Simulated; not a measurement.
# AuSbTe4, a composed functional: a self-consistent calculation at fixed positions

Program: an electronic-structure code (development build), plane waves with its own PAW datasets. The cell is a crystal's, with a point defect. It was generated, and needn't be a real material.

## Input

Lengths are in Å, energies in eV and positions fractional. Keys for the starting density, mixing and convergence are left out.

```yaml
crystal:
  lattice:
    - [3.599854, 6.648807, 0.008058]
    - [3.62175, -2.228175, -0.006003]
    - [-5.3e-05, -0.008078, -5.08559]
  atoms:
    - { symbol: Au, position: [0.98168, 0.034439, 0.031103] }
    - { symbol: Sb, position: [0.466782, 0.542673, 0.047465] }
    - { symbol: Te, position: [0.33634, 0.022919, 0.701799] }
    - { symbol: Te, position: [0.834741, 0.551485, 0.746156] }
    - { symbol: Te, position: [0.166313, 0.495884, 0.35853] }
    - { symbol: Te, position: [0.679475, 0.921584, 0.236869] }
kpoints:
  mp_grid: { grid: [3, 4, 4], shift: [0.5, 0.0, 0.5] }
magnetization:
  spin_polarized: false
scf:
  occupations: { method: gaussian, width: 0.0314 }
  lower_state_search: "off"
hamiltonian:
  pseudopotentials: { kind: paw }
  xc: { exchange: r2scan, correlation: pbesol }
basis:
  ecutwfc: 500
```

## Result

- Free energy: -47700.5129 eV per cell, -7950.0855 eV per atom (its zero depends on the PAW datasets)
- Energy extrapolated to zero smearing: -47700.5115 eV per cell
- Valence electrons: 98
- k-points at the start of the run: 24
- Spin: not polarised

Electrons near each atom are the smooth valence density's integral over a sphere (radii in Å: Au 1.40, Sb 1.40, Te 1.40). The spheres may overlap, only waves up to 11 Å⁻¹ are summed, and the values aren't ionic charges.

| Atom | Electrons |
|---|---|
| Au 1 | 17.90 |
| Sb 2 | 13.30 |
| Te 3 | 14.09 |
| Te 4 | 14.08 |
| Te 5 | 14.09 |
| Te 6 | 14.33 |

Long-wave Fourier components of the smooth valence density, as its integral over the cell times exp(-iG·r), in electrons:

| h k l | d, Å | Re | Im |
|---|---|---|---|
| 1 0 0 | 7.549 | 5.10 | -0.14 |
| 0 0 1 | 5.086 | 15.8 | -4.21 |
| 0 1 0 | 4.246 | 2.78 | 7.16 |
| 1 0 -1 | 4.222 | -0.36 | 8.59 |
| 1 0 1 | 4.213 | 3.30 | 10.5 |
| 1 -1 0 | 3.791 | 10.9 | 8.95 |
| 2 0 0 | 3.775 | -0.07 | 8.62 |
| 1 1 0 | 3.616 | -5.82 | -1.77 |
| 0 1 1 | 3.263 | 10.5 | -0.15 |
| 0 1 -1 | 3.256 | 4.67 | 1.35 |
| 1 -1 -1 | 3.044 | -12.9 | 13.0 |
| 1 -1 1 | 3.035 | 58.0 | -0.84 |
| 2 0 -1 | 3.034 | 51.3 | 11.8 |
| 2 0 1 | 3.028 | -5.35 | 4.15 |

This state isn't known to be the ground state.
